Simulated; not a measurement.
# Ag2Th, a composed functional: a self-consistent calculation at fixed positions

Program: an electronic-structure code (development build), plane waves with its own PAW datasets. The cell is a known structure type with other elements put in, at an estimated volume. It was generated, and needn't be a real material.

## Input

Lengths are in Å, energies in eV and positions fractional. Keys for the starting density, mixing and convergence are left out.

```yaml
crystal:
  lattice:
    - [4.985984, 0.0, 0.0]
    - [-2.492992, 4.317993, 0.0]
    - [0.0, 0.0, 3.259341]
  atoms:
    - { symbol: Ag, position: [0.3333, 0.6667, 0.45] }
    - { symbol: Ag, position: [0.6667, 0.3333, 0.55] }
    - { symbol: Th, position: [0.0, 0.0, 0.0] }
kpoints:
  mp_grid: { grid: [4, 4, 6], shift: [0.0, 0.0, 0.0] }
magnetization:
  spin_polarized: false
scf:
  occupations: { method: cold, width: 0.0359 }
  lower_state_search: "off"
hamiltonian:
  pseudopotentials: { kind: paw }
  xc:
    exchange: { pbe: { weight: 1.0, kappa: 0.937, mu: 0.1384 } }
    correlation: pbesol
basis:
  ecutwfc: 420
```

## Result

- Free energy: -28161.0564 eV per cell, -9387.0188 eV per atom (its zero depends on the PAW datasets)
- Energy extrapolated to zero smearing: -28161.0566 eV per cell
- Valence electrons: 50
- k-points at the start of the run: 34
- Spin: not polarised

Electrons near each atom are the smooth valence density's integral over a sphere (radii in Å: Ag 1.40, Th 1.40). The spheres may overlap, only waves up to 11 Å⁻¹ are summed, and the values aren't ionic charges.

| Atom | Electrons |
|---|---|
| Ag 1 | 18.10 |
| Ag 2 | 18.10 |
| Th 3 | 8.53 |

Long-wave Fourier components of the smooth valence density, as the integral over the cell of the density times exp(-iG·r), in electrons:

| h k l | d, Å | Re | Im |
|---|---|---|---|
| 0 1 0 | 4.318 | -8.79 | 0.00 |
| 1 0 0 | 4.318 | -8.79 | 0.00 |
| 1 -1 0 | 4.318 | -8.80 | 0.00 |
| 0 0 1 | 3.259 | -21.1 | 0.00 |
| 0 1 1 | 2.601 | 19.3 | 0.00 |
| 0 1 -1 | 2.601 | 7.30 | 0.00 |
| 1 0 1 | 2.601 | 7.30 | 0.00 |
| 1 0 -1 | 2.601 | 19.3 | 0.00 |
| 1 -1 1 | 2.601 | 19.3 | 0.00 |
| 1 -1 -1 | 2.601 | 7.31 | 0.00 |
| 1 1 0 | 2.493 | 23.9 | 0.00 |
| 1 -2 0 | 2.493 | 23.9 | 0.00 |
| 2 -1 0 | 2.493 | 23.9 | 0.00 |
| 0 2 0 | 2.159 | -7.68 | 0.00 |

This state isn't known to be the ground state.
